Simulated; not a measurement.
# Te2I2Bi2Lu2H4, a composed functional: a self-consistent calculation at fixed positions

Program: an electronic-structure code (development build), plane waves with its own PAW datasets. The cell is a stack of two films. It was generated, and needn't be a real material.

## Input

Lengths are in Å, energies in eV and positions fractional. Keys for the starting density, mixing and convergence are left out.

```yaml
crystal:
  lattice:
    - [4.080399, -0.07058, -0.009002]
    - [1.979076, 3.506083, -0.032628]
    - [-0.049623, -0.179032, 22.356287]
  atoms:
    - { symbol: Te, position: [0.671744, 0.101136, 0.321154] }
    - { symbol: Te, position: [0.657574, 0.110602, 0.702788] }
    - { symbol: I, position: [0.991331, 0.431475, 0.05777] }
    - { symbol: I, position: [0.993733, 0.441805, 0.43709] }
    - { symbol: Bi, position: [0.326405, 0.785867, 0.16366] }
    - { symbol: Bi, position: [0.321228, 0.770169, 0.545994] }
    - { symbol: Lu, position: [0.845562, 0.12404, 0.861627] }
    - { symbol: Lu, position: [0.177906, 0.469473, 0.968404] }
    - { symbol: H, position: [0.841203, 0.132791, 0.779797] }
    - { symbol: H, position: [0.155347, 0.470662, 0.891862] }
    - { symbol: H, position: [0.489609, 0.798591, 0.836426] }
    - { symbol: H, position: [0.839998, 0.125751, 0.94428] }
kpoints:
  mp_grid: { grid: [5, 5, 1], shift: [0.5, 0.5, 0.0] }
magnetization:
  spin_polarized: false
scf:
  occupations: { method: fermi_dirac, width: 0.0666 }
  lower_state_search: "off"
hamiltonian:
  pseudopotentials: { kind: paw }
  xc:
    exchange: { pbe: { weight: 1.0, kappa: 0.613, mu: 0.1722 } }
    correlation: lyp
basis:
  ecutwfc: 420
```

## Result

- Free energy: -82724.8380 eV per cell, -6893.7365 eV per atom (its zero depends on the PAW datasets)
- Energy extrapolated to zero smearing: -82724.7826 eV per cell
- Valence electrons: 150
- k-points at the start of the run: 13
- Spin: not polarised

Electrons near each atom are the smooth valence density's integral over a sphere (radii in Å: Te 1.40, I 1.40, Bi 1.40, Lu 1.40, H 0.66). The spheres may overlap, only waves up to 11 Å⁻¹ are summed, and the values aren't ionic charges.

| Atom | Electrons |
|---|---|
| Te 1 | 13.83 |
| Te 2 | 13.89 |
| I 3 | 15.57 |
| I 4 | 14.98 |
| Bi 5 | 12.63 |
| Bi 6 | 12.59 |
| Lu 7 | 22.90 |
| Lu 8 | 23.56 |
| H 9 | 0.70 |
| H 10 | 0.75 |
| H 11 | 0.62 |
| H 12 | 0.70 |

Long-wave Fourier components of the smooth valence density, as its integral over the cell times exp(-iG·r), in electrons:

| h k l | d, Å | Re | Im |
|---|---|---|---|
| 0 0 1 | 22.354 | 24.9 | 6.57 |
| 0 0 2 | 11.177 | 24.3 | 19.8 |
| 0 0 3 | 7.451 | 2.81 | 1.33 |
| 0 0 4 | 5.588 | -3.99 | 6.92 |
| 0 0 5 | 4.471 | -12.8 | 2.93 |
| 0 0 6 | 3.726 | 20.7 | -14.1 |
| 1 0 0 | 3.588 | 23.3 | 2.07 |
| 1 0 1 | 3.545 | 7.84 | -6.37 |
| 1 0 -1 | 3.541 | 34.0 | -11.9 |
| 0 1 0 | 3.539 | -5.90 | -21.2 |
| 0 1 -1 | 3.505 | -28.6 | -25.7 |
| 0 1 1 | 3.487 | -1.93 | 0.98 |
| 1 1 0 | 3.482 | 4.32 | 18.7 |
| 1 1 -1 | 3.447 | 9.59 | -5.47 |

This state isn't known to be the ground state.
